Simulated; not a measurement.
# Yb2Ir3, LDA: a self-consistent calculation at fixed positions

Program: an electronic-structure code (development build), plane waves with its own PAW datasets. The cell is a crystal's, with a point defect. It was generated, and needn't be a real material.

## Input

Lengths are in Å, energies in eV and positions fractional. Keys for the starting density, mixing and convergence are left out.

```yaml
crystal:
  lattice:
    - [-0.07558, 3.596574, 3.557363]
    - [3.670505, -0.091652, 3.573435]
    - [3.673659, 3.615799, -0.094805]
  atoms:
    - { symbol: Yb, position: [0.970934, 0.002615, 0.005373] }
    - { symbol: Yb, position: [0.267548, 0.21759, 0.284769] }
    - { symbol: Ir, position: [0.617366, 0.623077, 0.614841] }
    - { symbol: Ir, position: [0.618148, 0.617489, 0.15904] }
    - { symbol: Ir, position: [0.613108, 0.117327, 0.633858] }
kpoints:
  mp_grid: { grid: [4, 4, 4], shift: [0.5, 0.5, 0.0] }
magnetization:
  spin_polarized: true
  magnetic_field: 13.73
scf:
  occupations: { method: fermi_dirac }
hamiltonian:
  pseudopotentials: { kind: paw }
  xc: lda
basis:
  ecutwfc: 420
```

## Result

- Free energy: -62112.8376 eV per cell, -12422.5675 eV per atom (its zero depends on the PAW datasets)
- Energy extrapolated to zero smearing: -62112.6637 eV per cell
- Valence electrons: 99
- k-points at the start of the run: 32
- Spin: collinear, with every site's spin moment under 0.01 μB

Electrons near each atom are the smooth valence density's integral over a sphere (radii in Å: Yb 1.40, Ir 1.40). The spheres may overlap, only waves up to 11 Å⁻¹ are summed, and the values aren't ionic charges.

| Atom | Electrons |
|---|---|
| Yb 1 | 22.24 |
| Yb 2 | 22.27 |
| Ir 3 | 16.23 |
| Ir 4 | 16.22 |
| Ir 5 | 16.19 |

Long-wave Fourier components of the smooth valence density, as its integral over the cell times exp(-iG·r), in electrons:

| h k l | d, Å | Re | Im |
|---|---|---|---|
| 0 0 1 | 4.269 | 3.86 | -12.3 |
| 0 1 0 | 4.263 | 14.1 | -10.3 |
| 1 0 0 | 4.236 | -11.8 | 9.99 |
| 1 1 1 | 4.122 | 10.8 | 14.2 |
| 0 1 1 | 3.709 | 2.93 | 11.0 |
| 1 0 1 | 3.650 | 4.32 | -3.12 |
| 1 1 0 | 3.611 | 0.11 | -10.2 |
| 1 -1 0 | 2.628 | 37.5 | -1.64 |
| 1 0 -1 | 2.616 | 38.2 | 3.59 |
| 0 1 -1 | 2.608 | 20.4 | 2.86 |
| 1 1 2 | 2.576 | 21.0 | -2.22 |
| 1 2 1 | 2.559 | 21.2 | 0.12 |
| 2 1 1 | 2.528 | 36.1 | 0.18 |
| 1 -1 -1 | 2.247 | 17.4 | 22.7 |

This state isn't known to be the ground state.
